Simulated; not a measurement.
# Co5La, a composed functional +U: a self-consistent calculation at fixed positions

Program: an electronic-structure code (development build), plane waves with its own PAW datasets. The cell is disordered. It was generated, and needn't be a real material.

## Input

Lengths are in Å, energies in eV and positions fractional. Keys for the starting density, mixing and convergence are left out.

```yaml
crystal:
  lattice:
    - [4.02001, 0.072392, 0.031059]
    - [0.335677, 4.547361, 0.396632]
    - [-0.314636, -0.155601, 5.270688]
  atoms:
    - { symbol: Co, position: [0.681888, 0.006005, 0.892387] }
    - { symbol: Co, position: [0.17174, 0.933413, 0.708771] }
    - { symbol: La, position: [0.496643, 0.212096, 0.34356] }
    - { symbol: Co, position: [0.744474, 0.666338, 0.584299] }
    - { symbol: Co, position: [0.027102, 0.699582, 0.206456] }
    - { symbol: Co, position: [0.368945, 0.462223, 0.851416] }
kpoints:
  mp_grid: { grid: [5, 4, 4], shift: [0.5, 0.0, 0.0] }
magnetization:
  spin_polarized: false
scf:
  occupations: { method: fermi_dirac, width: 0.0134 }
  lower_state_search: "off"
hamiltonian:
  pseudopotentials: { kind: paw }
  xc:
    exchange: { pbe: { weight: 1.0, kappa: 0.638, mu: 0.2478 } }
    correlation: pbe
  hubbard:
    projectors: all-electron-ortho-atomic
    sites: [{ species: Co, l: d, u_eff: 1.77 }]
basis:
  ecutwfc: 420
```

## Result

- Free energy: -31929.9640 eV per cell, -5321.6607 eV per atom (its zero depends on the PAW datasets)
- Energy extrapolated to zero smearing: -31929.9608 eV per cell
- Valence electrons: 96
- k-points at the start of the run: 42
- Spin: not polarised

Electrons near each atom are the smooth valence density's integral over a sphere (radii in Å: Co 1.39, La 1.40). The spheres may overlap, only waves up to 11 Å⁻¹ are summed, and the values aren't ionic charges.

| Atom | Electrons |
|---|---|
| Co 1 | 16.92 |
| Co 2 | 16.92 |
| La 3 | 8.42 |
| Co 4 | 16.85 |
| Co 5 | 16.46 |
| Co 6 | 16.67 |

Eigenvalues of the Hubbard occupation matrices (for one spin):

- Co 1 3d: 0.75 0.76 0.78 0.82 0.88
- Co 2 3d: 0.72 0.76 0.79 0.83 0.89
- Co 4 3d: 0.70 0.72 0.83 0.84 0.89
- Co 5 3d: 0.68 0.72 0.82 0.87 0.90
- Co 6 3d: 0.70 0.71 0.82 0.85 0.90

Long-wave Fourier components of the smooth valence density, as its integral over the cell times exp(-iG·r), in electrons:

| h k l | d, Å | Re | Im |
|---|---|---|---|
| 0 0 1 | 5.266 | 3.78 | 23.3 |
| 0 1 0 | 4.550 | 3.48 | 22.2 |
| 1 0 0 | 3.997 | -1.37 | 1.68 |
| 0 1 1 | 3.546 | 3.52 | 1.88 |
| 0 1 -1 | 3.348 | 3.38 | -17.0 |
| 1 0 -1 | 3.276 | -7.32 | 8.14 |
| 1 1 0 | 3.155 | -2.40 | 25.4 |
| 1 0 1 | 3.099 | -2.17 | -18.5 |
| 1 -1 0 | 2.871 | 9.94 | -14.8 |
| 1 1 -1 | 2.713 | -2.80 | 15.3 |
| 1 1 1 | 2.700 | 15.3 | 31.7 |
| 0 0 2 | 2.633 | -16.5 | 3.35 |
| 1 -1 -1 | 2.607 | 1.59 | 2.24 |
| 1 -1 1 | 2.442 | -17.6 | 33.1 |

This state isn't known to be the ground state.
